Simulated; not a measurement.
# Lu2Sb2, PBE: a self-consistent calculation at fixed positions

Program: an electronic-structure code (development build), plane waves with its own PAW datasets. The cell is a crystal's, with a point defect. It was generated, and needn't be a real material.

## Input

Lengths are in Å, energies in eV and positions fractional. Keys for the starting density, mixing and convergence are left out.

```yaml
crystal:
  lattice:
    - [-3.087127, 6.140559, 3.039596]
    - [3.068856, -0.027077, 3.075481]
    - [3.046593, 3.05242, -0.004814]
  atoms:
    - { symbol: Lu, position: [0.98188, 0.001111, 0.026238] }
    - { symbol: Sb, position: [0.509552, 0.467297, 0.963537] }
    - { symbol: Sb, position: [0.282189, 0.777794, 0.453499] }
    - { symbol: Lu, position: [0.733787, 0.21198, 0.533174] }
kpoints:
  mp_grid: { grid: [3, 5, 5], shift: [0.0, 0.0, 0.0] }
magnetization:
  spin_polarized: false
scf:
  occupations: { method: fermi_dirac }
  lower_state_search: "off"
hamiltonian:
  pseudopotentials: { kind: paw }
  xc: pbe
basis:
  ecutwfc: 420
```

## Result

- Free energy: -42432.2527 eV per cell, -10608.0632 eV per atom (its zero depends on the PAW datasets)
- Energy extrapolated to zero smearing: -42432.1638 eV per cell
- Valence electrons: 80
- k-points at the start of the run: 38
- Spin: not polarised

Electrons near each atom are the smooth valence density's integral over a sphere (radii in Å: Lu 1.40, Sb 1.40). The spheres may overlap, only waves up to 11 Å⁻¹ are summed, and the values aren't ionic charges.

| Atom | Electrons |
|---|---|
| Lu 1 | 22.85 |
| Sb 2 | 13.22 |
| Sb 3 | 13.09 |
| Lu 4 | 23.02 |

Long-wave Fourier components of the smooth valence density, as its integral over the cell times exp(-iG·r), in electrons:

| h k l | d, Å | Re | Im |
|---|---|---|---|
| 1 0 0 | 7.078 | 4.44 | 13.2 |
| 0 1 0 | 3.716 | 15.2 | -10.6 |
| 1 0 1 | 3.695 | 5.79 | -11.4 |
| 0 1 1 | 3.686 | 10.0 | 1.17 |
| 1 -1 0 | 3.567 | -0.35 | 2.42 |
| 2 0 0 | 3.539 | 0.57 | 3.08 |
| 0 0 1 | 3.532 | 0.27 | 0.20 |
| 1 1 1 | 3.525 | -0.55 | 1.01 |
| 1 1 0 | 3.069 | 51.0 | 5.64 |
| 2 0 1 | 3.068 | 52.5 | 1.01 |
| 1 -1 -1 | 3.062 | 50.2 | -0.98 |
| 2 -1 0 | 2.832 | 9.42 | -1.77 |
| 1 0 -1 | 2.806 | 16.8 | -1.32 |
| 2 1 1 | 2.803 | 14.6 | -9.67 |

This state isn't known to be the ground state.
